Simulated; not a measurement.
# S4In2Cd, r2SCAN: a self-consistent calculation at fixed positions

Program: an electronic-structure code (development build), plane waves with its own PAW datasets. The cell is a known structure type with other elements put in, at an estimated volume. It was generated, and needn't be a real material.

## Input

Lengths are in Å, energies in eV and positions fractional. Keys for the starting density, mixing and convergence are left out.

```yaml
crystal:
  lattice:
    - [0.0, 5.737175, 0.0]
    - [5.737175, 0.0, 0.0]
    - [2.868587, 2.868587, -5.330871]
  atoms:
    - { symbol: S, position: [0.405, 0.405, 0.73] }
    - { symbol: S, position: [0.595, 0.135, 0.27] }
    - { symbol: S, position: [0.865, 0.865, 0.73] }
    - { symbol: S, position: [0.135, 0.595, 0.27] }
    - { symbol: In, position: [0.75, 0.25, 0.5] }
    - { symbol: In, position: [0.5, 0.5, 0.0] }
    - { symbol: Cd, position: [0.0, 0.0, 0.0] }
kpoints:
  mp_grid: { grid: [4, 4, 4], shift: [0.0, 0.0, 0.5] }
magnetization:
  spin_polarized: false
scf:
  occupations: { method: fermi_dirac }
  lower_state_search: "off"
hamiltonian:
  pseudopotentials: { kind: paw }
  xc: r2scan
basis:
  ecutwfc: 500
```

## Result

- Free energy: -23119.8885 eV per cell, -3302.8412 eV per atom (its zero depends on the PAW datasets)
- Energy extrapolated to zero smearing: -23119.8885 eV per cell
- Valence electrons: 70
- k-points at the start of the run: 12
- Spin: not polarised

Electrons near each atom are the smooth valence density's integral over a sphere (radii in Å: S 1.32, In 1.40, Cd 1.40). The spheres may overlap, only waves up to 11 Å⁻¹ are summed, and the values aren't ionic charges.

| Atom | Electrons |
|---|---|
| S 1 | 5.45 |
| S 2 | 5.45 |
| S 3 | 5.45 |
| S 4 | 5.45 |
| In 5 | 11.73 |
| In 6 | 11.77 |
| Cd 7 | 18.63 |

Long-wave Fourier components of the smooth valence density, as the integral over the cell of the density times exp(-iG·r), in electrons:

| h k l | d, Å | Re | Im |
|---|---|---|---|
| 0 0 1 | 5.331 | 14.8 | 0.00 |
| 0 1 0 | 5.052 | 5.18 | -10.2 |
| 0 1 1 | 5.052 | 5.18 | 10.2 |
| 1 0 0 | 5.052 | 5.18 | 10.2 |
| 1 0 1 | 5.052 | 5.18 | -10.2 |
| 1 1 1 | 4.057 | 15.9 | 0.00 |
| 1 -1 0 | 4.057 | 15.9 | 0.00 |
| 1 1 0 | 3.228 | 30.0 | 11.8 |
| 1 -1 1 | 3.228 | 30.0 | 11.8 |
| 1 -1 -1 | 3.228 | 30.0 | -11.8 |
| 1 1 2 | 3.228 | 30.0 | -11.8 |
| 0 1 -1 | 3.021 | 7.09 | 7.42 |
| 1 0 -1 | 3.021 | 7.09 | -7.42 |
| 0 1 2 | 3.021 | 7.09 | -7.42 |

This state isn't known to be the ground state.
